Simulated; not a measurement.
# Sn4Ga10, r2SCAN: a self-consistent calculation at fixed positions

Program: an electronic-structure code (development build), plane waves with its own PAW datasets. The cell is a known structure type with other elements put in, then strained and with its atoms displaced. It was generated, and needn't be a real material.

## Input

Lengths are in Å, energies in eV and positions fractional. Keys for the starting density, mixing and convergence are left out.

```yaml
crystal:
  lattice:
    - [9.645949, 0.070001, 0.131071]
    - [0.070001, 9.653172, 0.061505]
    - [0.039359, 0.018469, 2.861855]
  atoms:
    - { symbol: Sn, position: [0.325926, 0.813995, 0.502712] }
    - { symbol: Sn, position: [0.186017, 0.311438, 0.489251] }
    - { symbol: Sn, position: [0.67427, 0.184294, 0.481743] }
    - { symbol: Sn, position: [0.824222, 0.68349, 0.513911] }
    - { symbol: Ga, position: [0.303457, 0.561228, 0.97365] }
    - { symbol: Ga, position: [0.440448, 0.28621, 0.041259] }
    - { symbol: Ga, position: [0.702826, 0.448723, 0.979412] }
    - { symbol: Ga, position: [0.56791, 0.705366, 0.020957] }
    - { symbol: Ga, position: [0.789446, 0.935917, 0.021701] }
    - { symbol: Ga, position: [0.9436, 0.2055, 0.975809] }
    - { symbol: Ga, position: [0.214795, 0.06083, 0.058946] }
    - { symbol: Ga, position: [0.067236, 0.800321, 0.979344] }
    - { symbol: Ga, position: [0.511892, 0.007717, 0.982533] }
    - { symbol: Ga, position: [0.006185, 0.503529, 0.015354] }
kpoints:
  mp_grid: { grid: [2, 2, 6], shift: [0.0, 0.0, 0.0] }
magnetization:
  spin_polarized: false
scf:
  occupations: { method: fermi_dirac, width: 0.0301 }
  lower_state_search: "off"
hamiltonian:
  pseudopotentials: { kind: paw }
  xc: r2scan
basis:
  ecutwfc: 500
```

## Result

- Free energy: -62051.2865 eV per cell, -4432.2347 eV per atom (its zero depends on the PAW datasets)
- Energy extrapolated to zero smearing: -62051.2726 eV per cell
- Valence electrons: 186
- k-points at the start of the run: 16
- Spin: not polarised

Electrons near each atom are the smooth valence density's integral over a sphere (radii in Å: Sn 1.40, Ga 1.40). The spheres may overlap, only waves up to 11 Å⁻¹ are summed, and the values aren't ionic charges.

| Atom | Electrons |
|---|---|
| Sn 1 | 12.38 |
| Sn 2 | 12.42 |
| Sn 3 | 12.43 |
| Sn 4 | 12.41 |
| Ga 5 | 11.93 |
| Ga 6 | 12.03 |
| Ga 7 | 11.93 |
| Ga 8 | 11.98 |
| Ga 9 | 11.98 |
| Ga 10 | 11.92 |
| Ga 11 | 11.96 |
| Ga 12 | 11.93 |
| Ga 13 | 12.06 |
| Ga 14 | 11.96 |

Long-wave Fourier components of the smooth valence density, as its integral over the cell times exp(-iG·r), in electrons:

| h k l | d, Å | Re | Im |
|---|---|---|---|
| 0 1 0 | 9.652 | 0.83 | 0.23 |
| 1 0 0 | 9.643 | -2.81 | -0.01 |
| 1 1 0 | 6.871 | -10.1 | 1.13 |
| 1 -1 0 | 6.774 | -6.45 | -1.20 |
| 0 2 0 | 4.826 | -13.4 | -3.28 |
| 2 0 0 | 4.821 | -11.3 | -2.22 |
| 1 2 0 | 4.340 | 7.84 | 3.96 |
| 2 1 0 | 4.338 | -9.66 | -3.06 |
| 1 -2 0 | 4.291 | -8.03 | -0.20 |
| 2 -1 0 | 4.289 | 8.87 | 0.15 |
| 2 2 0 | 3.435 | -11.7 | -3.22 |
| 2 -2 0 | 3.387 | -13.9 | 0.09 |
| 0 3 0 | 3.217 | -3.81 | 2.71 |
| 3 0 0 | 3.214 | 4.40 | 1.94 |

This state isn't known to be the ground state.
